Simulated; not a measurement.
# Mn2TaN2, a composed functional: a self-consistent calculation at fixed positions

Program: an electronic-structure code (development build), plane waves with its own PAW datasets. The cell is a crystal's, with a point defect. It was generated, and needn't be a real material.

## Input

Lengths are in Å, energies in eV and positions fractional. Keys for the starting density, mixing and convergence are left out.

```yaml
crystal:
  lattice:
    - [2.712432, 4.720705, 0.01445]
    - [-2.659493, 4.69014, 0.001561]
    - [0.008667, 0.006216, 3.625845]
  atoms:
    - { symbol: Mn, position: [0.312194, 0.388211, 0.429295] }
    - { symbol: Mn, position: [0.726637, 0.651319, 0.497302] }
    - { symbol: Ta, position: [0.982521, 0.009084, 0.029971] }
    - { symbol: "N", position: [0.5046, 0.518398, 0.007727] }
    - { symbol: "N", position: [0.475057, 0.035288, 0.020505] }
kpoints:
  mp_grid: { grid: [4, 4, 5], shift: [0.5, 0.5, 0.5] }
magnetization:
  spin_polarized: false
scf:
  occupations: { method: fermi_dirac }
  lower_state_search: "off"
hamiltonian:
  pseudopotentials: { kind: paw }
  xc:
    exchange: { pbe: { weight: 1.0, kappa: 1.211, mu: 0.1044 } }
    correlation: lda
basis:
  ecutwfc: 420
```

## Result

- Free energy: -18375.4028 eV per cell, -3675.0806 eV per atom (its zero depends on the PAW datasets)
- Energy extrapolated to zero smearing: -18375.1871 eV per cell
- Valence electrons: 53
- k-points at the start of the run: 40
- Spin: not polarised

Electrons near each atom are the smooth valence density's integral over a sphere (radii in Å: Mn 1.40, Ta 1.40, N 1.02). The spheres may overlap, only waves up to 11 Å⁻¹ are summed, and the values aren't ionic charges.

| Atom | Electrons |
|---|---|
| Mn 1 | 14.02 |
| Mn 2 | 13.83 |
| Ta 3 | 10.49 |
| N 4 | 4.47 |
| N 5 | 4.43 |

Long-wave Fourier components of the smooth valence density, as its integral over the cell times exp(-iG·r), in electrons:

| h k l | d, Å | Re | Im |
|---|---|---|---|
| 1 1 0 | 4.705 | -3.68 | 3.46 |
| 1 0 0 | 4.688 | -5.72 | 1.31 |
| 0 1 0 | 4.643 | -7.72 | 1.16 |
| 0 0 1 | 3.626 | -6.65 | -7.33 |
| 1 1 1 | 2.877 | 20.1 | -0.99 |
| 1 0 1 | 2.876 | 0.53 | -0.26 |
| 1 1 -1 | 2.867 | 11.8 | -2.22 |
| 0 1 -1 | 2.861 | 21.3 | -5.08 |
| 1 0 -1 | 2.860 | 8.09 | -2.41 |
| 0 1 1 | 2.854 | 15.8 | -0.90 |
| 2 1 0 | 2.722 | 23.0 | -4.89 |
| 1 2 0 | 2.696 | 17.4 | -5.26 |
| 1 -1 0 | 2.686 | 22.7 | 0.10 |
| 2 2 0 | 2.353 | 2.85 | 3.06 |

This state isn't known to be the ground state.
